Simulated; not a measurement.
# Si8Co16O, RPBE: a self-consistent calculation at fixed positions

Program: an electronic-structure code (development build), plane waves with its own PAW datasets. The cell is a crystal's, with a point defect. It was generated, and needn't be a real material.

## Input

Lengths are in Å, energies in eV and positions fractional. Keys for the starting density, mixing and convergence are left out.

```yaml
crystal:
  lattice:
    - [7.086932, 0.019449, 0.011797]
    - [0.019658, 4.91584, 3.709922]
    - [-0.007252, -4.918958, 3.714025]
  atoms:
    - { symbol: Si, position: [0.608732, 0.977681, 0.278887] }
    - { symbol: Si, position: [0.608862, 0.46881, 0.788679] }
    - { symbol: Si, position: [0.392411, 0.514293, 0.229343] }
    - { symbol: Si, position: [0.402064, 0.031157, 0.73345] }
    - { symbol: Si, position: [0.112801, 0.274157, 0.479594] }
    - { symbol: Si, position: [0.109511, 0.779324, 0.985089] }
    - { symbol: Si, position: [0.902143, 0.221114, 0.005008] }
    - { symbol: Si, position: [0.884628, 0.728417, 0.536836] }
    - { symbol: Co, position: [0.225283, 0.141694, 0.096967] }
    - { symbol: Co, position: [0.214188, 0.643858, 0.606986] }
    - { symbol: Co, position: [0.794365, 0.365108, 0.402812] }
    - { symbol: Co, position: [0.788552, 0.851871, 0.893002] }
    - { symbol: Co, position: [0.715549, 0.608277, 0.143892] }
    - { symbol: Co, position: [0.723471, 0.095754, 0.652503] }
    - { symbol: Co, position: [0.275088, 0.897827, 0.373916] }
    - { symbol: Co, position: [0.277776, 0.38968, 0.867328] }
    - { symbol: Co, position: [0.563427, 0.228834, 0.052451] }
    - { symbol: Co, position: [0.560648, 0.72502, 0.554629] }
    - { symbol: Co, position: [0.449804, 0.287609, 0.459841] }
    - { symbol: Co, position: [0.430589, 0.798188, 0.960343] }
    - { symbol: Co, position: [0.054502, 0.549196, 0.222866] }
    - { symbol: Co, position: [0.059875, 0.037683, 0.693464] }
    - { symbol: Co, position: [0.937632, 0.956665, 0.280159] }
    - { symbol: Co, position: [0.944393, 0.468182, 0.788487] }
    - { symbol: O, position: [0.755212, 0.375915, 0.931457] }
kpoints:
  mp_grid: { grid: [3, 3, 3], shift: [0.0, 0.0, 0.0] }
magnetization:
  spin_polarized: false
scf:
  occupations: { method: fermi_dirac }
  lower_state_search: "off"
hamiltonian:
  pseudopotentials: { kind: paw }
  xc: rpbe
basis:
  ecutwfc: 420
```

## Result

- Free energy: -87778.5542 eV per cell, -3511.1422 eV per atom (its zero depends on the PAW datasets)
- Energy extrapolated to zero smearing: -87778.1039 eV per cell
- Valence electrons: 310
- k-points at the start of the run: 14
- Spin: not polarised

Electrons near each atom are the smooth valence density's integral over a sphere (radii in Å: Si 1.40, Co 1.39, O 0.95). The spheres may overlap, only waves up to 11 Å⁻¹ are summed, and the values aren't ionic charges.

| Atom | Electrons |
|---|---|
| Si 1 | 4.01 |
| Si 2 | 5.38 |
| Si 3 | 4.10 |
| Si 4 | 4.17 |
| Si 5 | 4.07 |
| Si 6 | 4.16 |
| Si 7 | 5.46 |
| Si 8 | 4.26 |
| Co 9 | 17.22 |
| Co 10 | 17.19 |
| Co 11 | 17.17 |
| Co 12 | 17.31 |
| Co 13 | 18.10 |
| Co 14 | 17.43 |
| Co 15 | 17.20 |
| Co 16 | 17.25 |
| Co 17 | 17.70 |
| Co 18 | 17.32 |
| Co 19 | 17.31 |
| Co 20 | 17.28 |
| Co 21 | 17.32 |
| Co 22 | 17.43 |
| Co 23 | 17.34 |
| Co 24 | 17.93 |
| O 25 | 6.42 |

Long-wave Fourier components of the smooth valence density, as its integral over the cell times exp(-iG·r), in electrons:

| h k l | d, Å | Re | Im |
|---|---|---|---|
| 1 0 0 | 7.087 | 3.41 | 5.70 |
| 0 0 1 | 5.928 | 3.52 | 4.43 |
| 0 1 0 | 5.923 | -2.54 | -1.05 |
| 0 1 -1 | 4.917 | -5.00 | -5.77 |
| 1 1 0 | 4.558 | 1.04 | -2.12 |
| 1 0 -1 | 4.548 | -1.00 | 3.79 |
| 1 0 1 | 4.545 | -4.37 | 4.55 |
| 1 -1 0 | 4.531 | -3.78 | -8.28 |
| 1 1 -1 | 4.051 | -24.1 | -0.93 |
| 1 -1 1 | 4.030 | -25.8 | -6.48 |
| 0 1 1 | 3.712 | -5.80 | -3.90 |
| 2 0 0 | 3.543 | -21.7 | 2.19 |
| 1 1 1 | 3.293 | -47.9 | -0.88 |
| 1 -1 -1 | 3.284 | 59.9 | -1.49 |

This state isn't known to be the ground state.
